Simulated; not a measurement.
# Br6Ti2Hg2, PBE: a self-consistent calculation at fixed positions

Program: an electronic-structure code (development build), plane waves with its own PAW datasets. The cell is a known structure type with other elements put in, at an estimated volume. It was generated, and needn't be a real material.

## Input

Lengths are in Å, energies in eV and positions fractional. Keys for the starting density, mixing and convergence are left out.

```yaml
crystal:
  lattice:
    - [3.451219, 5.977685, 0.0]
    - [-3.451219, 5.977685, 0.0]
    - [-3.451219, 1.992557, 5.819951]
  atoms:
    - { symbol: Br, position: [0.665, 0.085, 0.75] }
    - { symbol: Br, position: [0.25, 0.915, 0.75] }
    - { symbol: Br, position: [0.835, 0.5, 0.75] }
    - { symbol: Br, position: [0.75, 0.085, 0.25] }
    - { symbol: Br, position: [0.335, 0.915, 0.25] }
    - { symbol: Br, position: [0.165, 0.5, 0.25] }
    - { symbol: Ti, position: [0.0, 0.0, 0.0] }
    - { symbol: Ti, position: [0.5, 0.0, 0.5] }
    - { symbol: Hg, position: [0.25, 0.5, 0.75] }
    - { symbol: Hg, position: [0.75, 0.5, 0.25] }
kpoints:
  mp_grid: { grid: [3, 4, 3], shift: [0.0, 0.0, 0.0] }
magnetization:
  spin_polarized: false
scf:
  occupations: { method: cold, width: 0.1094 }
  lower_state_search: "off"
hamiltonian:
  pseudopotentials: { kind: paw }
  xc: pbe
basis:
  ecutwfc: 420
```

## Result

- Free energy: -49331.2167 eV per cell, -4933.1217 eV per atom (its zero depends on the PAW datasets)
- Energy extrapolated to zero smearing: -49331.2131 eV per cell
- Valence electrons: 106
- k-points at the start of the run: 19
- Spin: not polarised

Electrons near each atom are the smooth valence density's integral over a sphere (radii in Å: Br 1.40, Ti 1.40, Hg 1.40). The spheres may overlap, only waves up to 11 Å⁻¹ are summed, and the values aren't ionic charges.

| Atom | Electrons |
|---|---|
| Br 1 | 6.17 |
| Br 2 | 6.17 |
| Br 3 | 6.17 |
| Br 4 | 6.17 |
| Br 5 | 6.17 |
| Br 6 | 6.17 |
| Ti 7 | 10.94 |
| Ti 8 | 10.94 |
| Hg 9 | 18.57 |
| Hg 10 | 18.57 |

Long-wave Fourier components of the smooth valence density, as its integral over the cell times exp(-iG·r), in electrons:

| h k l | d, Å | Re | Im |
|---|---|---|---|
| 0 1 0 | 4.932 | -6.85 | 0.00 |
| 1 0 -1 | 4.932 | -6.85 | 0.00 |
| 1 1 1 | 4.932 | -6.85 | 0.00 |
| 1 1 -1 | 3.525 | 39.1 | 0.00 |
| 0 1 2 | 3.525 | 39.1 | 0.00 |
| 1 0 1 | 3.525 | 39.1 | 0.00 |
| 1 -1 -1 | 3.451 | 35.0 | 0.00 |
| 1 2 1 | 3.451 | 35.0 | 0.00 |
| 2 1 0 | 3.451 | 35.0 | 0.00 |
| 1 2 0 | 2.969 | 10.5 | 0.00 |
| 1 -1 0 | 2.969 | -10.5 | 0.00 |
| 1 -1 -2 | 2.969 | 10.5 | 0.00 |
| 2 1 -1 | 2.969 | -10.5 | 0.00 |
| 1 2 2 | 2.969 | -10.5 | 0.00 |

This state isn't known to be the ground state.
